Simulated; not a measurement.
# Y4F4Se4, PBE: a self-consistent calculation at fixed positions

Program: an electronic-structure code (development build), plane waves with its own PAW datasets. The cell is a known structure type with other elements put in, at an estimated volume. It was generated, and needn't be a real material.

## Input

Lengths are in Å, energies in eV and positions fractional. Keys for the starting density, mixing and convergence are left out.

```yaml
crystal:
  lattice:
    - [4.202326, 0.0, 0.0]
    - [-2.101163, 3.639322, 0.0]
    - [0.0, 0.0, 17.291431]
  atoms:
    - { symbol: "Y", position: [0.3333, 0.6667, 0.25] }
    - { symbol: "Y", position: [0.6666, 0.3333, 0.75] }
    - { symbol: F, position: [0.3333, 0.6667, 0.75] }
    - { symbol: F, position: [0.6666, 0.3333, 0.25] }
    - { symbol: Se, position: [0.3333, 0.6667, 0.08523] }
    - { symbol: Se, position: [0.6666, 0.3333, 0.58523] }
    - { symbol: Se, position: [0.3333, 0.6667, 0.41477] }
    - { symbol: Se, position: [0.6667, 0.3334, 0.91477] }
    - { symbol: F, position: [0.0, 0.0, 0.25] }
    - { symbol: F, position: [0.0, 0.0, 0.75] }
    - { symbol: "Y", position: [0.0, 0.0, 0.0] }
    - { symbol: "Y", position: [0.0, 0.0, 0.5] }
kpoints:
  mp_grid: { grid: [5, 5, 1], shift: [0.0, 0.0, 0.0] }
magnetization:
  spin_polarized: false
scf:
  occupations: { method: fermi_dirac }
  lower_state_search: "off"
hamiltonian:
  pseudopotentials: { kind: paw }
  xc: pbe
basis:
  ecutwfc: 420
```

## Result

- Free energy: -40527.3658 eV per cell, -3377.2805 eV per atom (its zero depends on the PAW datasets)
- Energy extrapolated to zero smearing: -40527.3658 eV per cell
- Valence electrons: 136
- k-points at the start of the run: 13
- Spin: not polarised

Electrons near each atom are the smooth valence density's integral over a sphere (radii in Å: Y 1.40, F 0.96, Se 1.40). The spheres may overlap, only waves up to 11 Å⁻¹ are summed, and the values aren't ionic charges.

| Atom | Electrons |
|---|---|
| Y 1 | 8.61 |
| Y 2 | 8.61 |
| F 3 | 6.71 |
| F 4 | 6.71 |
| Se 5 | 15.18 |
| Se 6 | 15.18 |
| Se 7 | 15.18 |
| Se 8 | 15.18 |
| F 9 | 6.71 |
| F 10 | 6.71 |
| Y 11 | 8.81 |
| Y 12 | 8.81 |

Long-wave Fourier components of the smooth valence density, as the integral over the cell of the density times exp(-iG·r), in electrons:

| h k l | d, Å | Re | Im |
|---|---|---|---|
| 0 0 2 | 8.646 | 1.96 | 0.00 |
| 0 0 4 | 4.323 | 25.3 | 0.00 |
| 0 1 0 | 3.639 | -12.2 | 0.00 |
| 1 0 0 | 3.639 | -12.2 | -0.01 |
| 1 -1 0 | 3.639 | -12.2 | -0.01 |
| 0 1 1 | 3.561 | 21.7 | 0.00 |
| 0 1 -1 | 3.561 | -21.7 | 0.01 |
| 1 0 1 | 3.561 | -21.7 | 0.00 |
| 1 0 -1 | 3.561 | 21.7 | 0.01 |
| 1 -1 1 | 3.561 | 21.7 | 0.01 |
| 1 -1 -1 | 3.561 | -21.7 | -0.01 |
| 0 1 2 | 3.354 | 0.43 | 0.00 |
| 0 1 -2 | 3.354 | 0.44 | 0.01 |
| 1 0 2 | 3.354 | 0.44 | 0.01 |

This state isn't known to be the ground state.
